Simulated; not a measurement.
# Te5Be8Sb2, a composed functional: a self-consistent calculation at fixed positions

Program: an electronic-structure code (development build), plane waves with its own PAW datasets. The cell is a crystal's, with a point defect. It was generated, and needn't be a real material.

## Input

Lengths are in Å, energies in eV and positions fractional. Keys for the starting density, mixing and convergence are left out.

```yaml
crystal:
  lattice:
    - [4.823424, 5.284381, -0.086411]
    - [4.701921, -5.169088, -0.022071]
    - [0.078032, 0.043915, -7.143674]
  atoms:
    - { symbol: Te, position: [0.204863, 0.237578, 0.506349] }
    - { symbol: Te, position: [0.737958, 0.785215, 0.469307] }
    - { symbol: Te, position: [0.233952, 0.179721, 0.00686] }
    - { symbol: Be, position: [0.568242, 0.409821, 0.204425] }
    - { symbol: Be, position: [0.431171, 0.583204, 0.682419] }
    - { symbol: Be, position: [0.906841, 0.058944, 0.185984] }
    - { symbol: Be, position: [0.103875, 0.906201, 0.729572] }
    - { symbol: Te, position: [0.725097, 0.259028, 0.508613] }
    - { symbol: Te, position: [0.28104, 0.71332, 0.035223] }
    - { symbol: Be, position: [0.98409, 0.398807, 0.873483] }
    - { symbol: Be, position: [0.046412, 0.585499, 0.345164] }
    - { symbol: Be, position: [0.650168, 0.021348, 0.847296] }
    - { symbol: Be, position: [0.38521, 0.928373, 0.363653] }
    - { symbol: Sb, position: [0.698233, 0.226755, 0.029111] }
    - { symbol: Sb, position: [0.241756, 0.734339, 0.528847] }
kpoints:
  mp_grid: { grid: [3, 3, 3], shift: [0.5, 0.0, 0.5] }
magnetization:
  spin_polarized: false
scf:
  occupations: { method: fermi_dirac }
  lower_state_search: "off"
hamiltonian:
  pseudopotentials: { kind: paw }
  xc: { exchange: { rpbe: 0.31, rpw86: 0.69 }, correlation: pbesol }
basis:
  ecutwfc: 420
```

## Result

- Free energy: -48946.6741 eV per cell, -3263.1116 eV per atom (its zero depends on the PAW datasets)
- Energy extrapolated to zero smearing: -48946.5430 eV per cell
- Valence electrons: 126
- k-points at the start of the run: 14
- Spin: not polarised

Electrons near each atom are the smooth valence density's integral over a sphere (radii in Å: Te 1.40, Be 1.31, Sb 1.40). The spheres may overlap, only waves up to 11 Å⁻¹ are summed, and the values aren't ionic charges.

| Atom | Electrons |
|---|---|
| Te 1 | 14.02 |
| Te 2 | 14.00 |
| Te 3 | 14.06 |
| Be 4 | 1.73 |
| Be 5 | 1.65 |
| Be 6 | 1.52 |
| Be 7 | 1.66 |
| Te 8 | 14.00 |
| Te 9 | 14.02 |
| Be 10 | 1.34 |
| Be 11 | 1.66 |
| Be 12 | 1.88 |
| Be 13 | 1.93 |
| Sb 14 | 13.71 |
| Sb 15 | 13.86 |

Long-wave Fourier components of the smooth valence density, as its integral over the cell times exp(-iG·r), in electrons:

| h k l | d, Å | Re | Im |
|---|---|---|---|
| 0 0 1 | 7.142 | -14.2 | -5.24 |
| 1 0 0 | 7.122 | -3.58 | -14.5 |
| 0 1 0 | 6.957 | 7.35 | -12.9 |
| 1 -1 0 | 5.225 | -13.4 | 3.86 |
| 1 0 1 | 5.106 | -1.66 | -11.2 |
| 0 1 1 | 5.004 | 3.70 | -12.2 |
| 1 0 -1 | 4.982 | -9.16 | -14.3 |
| 0 1 -1 | 4.963 | 1.98 | -11.4 |
| 1 1 0 | 4.761 | 14.5 | -0.06 |
| 1 -1 1 | 4.241 | -10.1 | -4.31 |
| 1 -1 -1 | 4.193 | -10.0 | -3.64 |
| 1 1 1 | 4.002 | 11.8 | -0.18 |
| 1 1 -1 | 3.922 | 9.74 | -1.13 |
| 0 0 2 | 3.571 | 68.2 | -9.69 |

This state isn't known to be the ground state.
